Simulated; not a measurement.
# SiCr2O4, r2SCAN: a self-consistent calculation at fixed positions

Program: an electronic-structure code (development build), plane waves with its own PAW datasets. The cell is a known structure type with other elements put in, at an estimated volume. It was generated, and needn't be a real material.

## Input

Lengths are in Å, energies in eV and positions fractional. Keys for the starting density, mixing and convergence are left out.

```yaml
crystal:
  lattice:
    - [0.0, 3.43728266, 0.0]
    - [3.43728266, 0.0, 0.0]
    - [1.71864133, 1.71864133, -5.11675363]
  atoms:
    - { symbol: Si, position: [0.0, 0.0, 0.0] }
    - { symbol: Cr, position: [0.374, 0.374, 0.252] }
    - { symbol: Cr, position: [0.626, 0.626, 0.748] }
    - { symbol: O, position: [0.5, 0.0, 0.0] }
    - { symbol: O, position: [0.0, 0.5, 0.0] }
    - { symbol: O, position: [0.1647, 0.1647, 0.6706] }
    - { symbol: O, position: [0.8353, 0.8353, 0.3294] }
kpoints:
  mp_grid: { grid: [6, 6, 4], shift: [0.0, 0.0, 0.0] }
magnetization:
  spin_polarized: false
scf:
  occupations: { method: fermi_dirac }
  lower_state_search: "off"
hamiltonian:
  pseudopotentials: { kind: paw }
  xc: r2scan
basis:
  ecutwfc: 500
```

## Result

- Free energy: -9674.3196 eV per cell, -1382.0457 eV per atom (its zero depends on the PAW datasets)
- Energy extrapolated to zero smearing: -9674.1472 eV per cell
- Valence electrons: 56
- k-points at the start of the run: 47
- Spin: not polarised

Electrons near each atom are the smooth valence density's integral over a sphere (radii in Å: Si 1.40, Cr 1.40, O 0.95). The spheres may overlap, only waves up to 11 Å⁻¹ are summed, and the values aren't ionic charges.

| Atom | Electrons |
|---|---|
| Si 1 | 8.06 |
| Cr 2 | 13.46 |
| Cr 3 | 13.46 |
| O 4 | 6.07 |
| O 5 | 6.07 |
| O 6 | 5.84 |
| O 7 | 5.84 |

Long-wave Fourier components of the smooth valence density, as its integral over the cell times exp(-iG·r), in electrons:

| h k l | d, Å | Re | Im |
|---|---|---|---|
| 0 0 1 | 5.117 | 7.70 | 0.00 |
| 0 1 0 | 3.258 | -7.90 | 0.00 |
| 0 1 1 | 3.258 | -7.90 | 0.00 |
| 1 0 0 | 3.258 | -7.90 | 0.00 |
| 1 0 1 | 3.258 | -7.90 | 0.00 |
| 0 0 2 | 2.558 | -12.7 | 0.00 |
| 1 1 1 | 2.430 | 16.6 | 0.00 |
| 1 -1 0 | 2.430 | 16.6 | 0.00 |
| 0 1 2 | 2.421 | 4.22 | 0.00 |
| 0 1 -1 | 2.421 | 4.22 | 0.00 |
| 1 0 2 | 2.421 | 4.22 | 0.00 |
| 1 0 -1 | 2.421 | 4.22 | 0.00 |
| 1 1 0 | 2.195 | -10.1 | 0.00 |
| 1 1 2 | 2.195 | -10.1 | 0.00 |

This state isn't known to be the ground state.
